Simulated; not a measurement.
# Ru2K2O8, PBE: a self-consistent calculation at fixed positions

Program: an electronic-structure code (development build), plane waves with its own PAW datasets. The cell is strained, with displaced atoms. It was generated, and needn't be a real material.

## Input

Lengths are in Å, energies in eV and positions fractional. Keys for the starting density, mixing and convergence are left out.

```yaml
crystal:
  lattice:
    - [0.000296, 5.68709, 0.001935]
    - [5.68588, 0.000296, -0.000465]
    - [2.843627, 2.841452, -6.57934]
  atoms:
    - { symbol: Ru, position: [0.000588, 0.997543, 0.997276] }
    - { symbol: Ru, position: [0.745749, 0.242834, 0.503191] }
    - { symbol: K, position: [0.499941, 0.497258, 0.006966] }
    - { symbol: K, position: [0.247805, 0.739412, 0.502627] }
    - { symbol: O, position: [0.187489, 0.325796, 0.847602] }
    - { symbol: O, position: [0.063474, 0.202348, 0.353327] }
    - { symbol: O, position: [0.959327, 0.824767, 0.8484] }
    - { symbol: O, position: [0.582738, 0.449832, 0.340199] }
    - { symbol: O, position: [0.559848, 0.930707, 0.652227] }
    - { symbol: O, position: [0.68063, 0.044742, 0.149479] }
    - { symbol: O, position: [0.793739, 0.420344, 0.643976] }
    - { symbol: O, position: [0.169019, 0.812345, 0.145351] }
kpoints:
  mp_grid: { grid: [4, 4, 3], shift: [0.0, 0.0, 0.5] }
magnetization:
  spin_polarized: false
scf:
  occupations: { method: fermi_dirac }
  lower_state_search: "off"
hamiltonian:
  pseudopotentials: { kind: paw }
  xc: pbe
basis:
  ecutwfc: 420
```

## Result

- Free energy: -19365.3435 eV per cell, -1613.7786 eV per atom (its zero depends on the PAW datasets)
- Energy extrapolated to zero smearing: -19365.1637 eV per cell
- Valence electrons: 98
- k-points at the start of the run: 26
- Spin: not polarised

Electrons near each atom are the smooth valence density's integral over a sphere (radii in Å: Ru 1.40, K 1.40, O 0.95). The spheres may overlap, only waves up to 11 Å⁻¹ are summed, and the values aren't ionic charges.

| Atom | Electrons |
|---|---|
| Ru 1 | 15.97 |
| Ru 2 | 16.05 |
| K 3 | 7.84 |
| K 4 | 7.84 |
| O 5 | 5.51 |
| O 6 | 5.53 |
| O 7 | 5.53 |
| O 8 | 5.49 |
| O 9 | 5.56 |
| O 10 | 5.51 |
| O 11 | 5.54 |
| O 12 | 5.55 |

Long-wave Fourier components of the smooth valence density, as its integral over the cell times exp(-iG·r), in electrons:

| h k l | d, Å | Re | Im |
|---|---|---|---|
| 0 0 1 | 6.580 | 0.12 | 0.27 |
| 1 0 0 | 5.222 | 10.0 | 10.2 |
| 0 1 1 | 5.220 | 9.52 | 10.5 |
| 0 1 0 | 5.219 | 9.78 | -9.45 |
| 1 0 1 | 5.219 | 10.1 | -9.21 |
| 1 1 1 | 4.021 | -0.45 | -1.20 |
| 1 -1 0 | 4.021 | -0.19 | 0.32 |
| 1 0 -1 | 3.475 | 12.0 | -13.5 |
| 0 1 2 | 3.474 | 12.3 | -11.7 |
| 0 1 -1 | 3.473 | 12.4 | 12.4 |
| 1 0 2 | 3.472 | 13.3 | 13.4 |
| 1 -1 -1 | 3.432 | 32.6 | -0.26 |
| 1 1 0 | 3.432 | 32.7 | 1.10 |
| 1 1 2 | 3.431 | 32.6 | 0.14 |

This state isn't known to be the ground state.
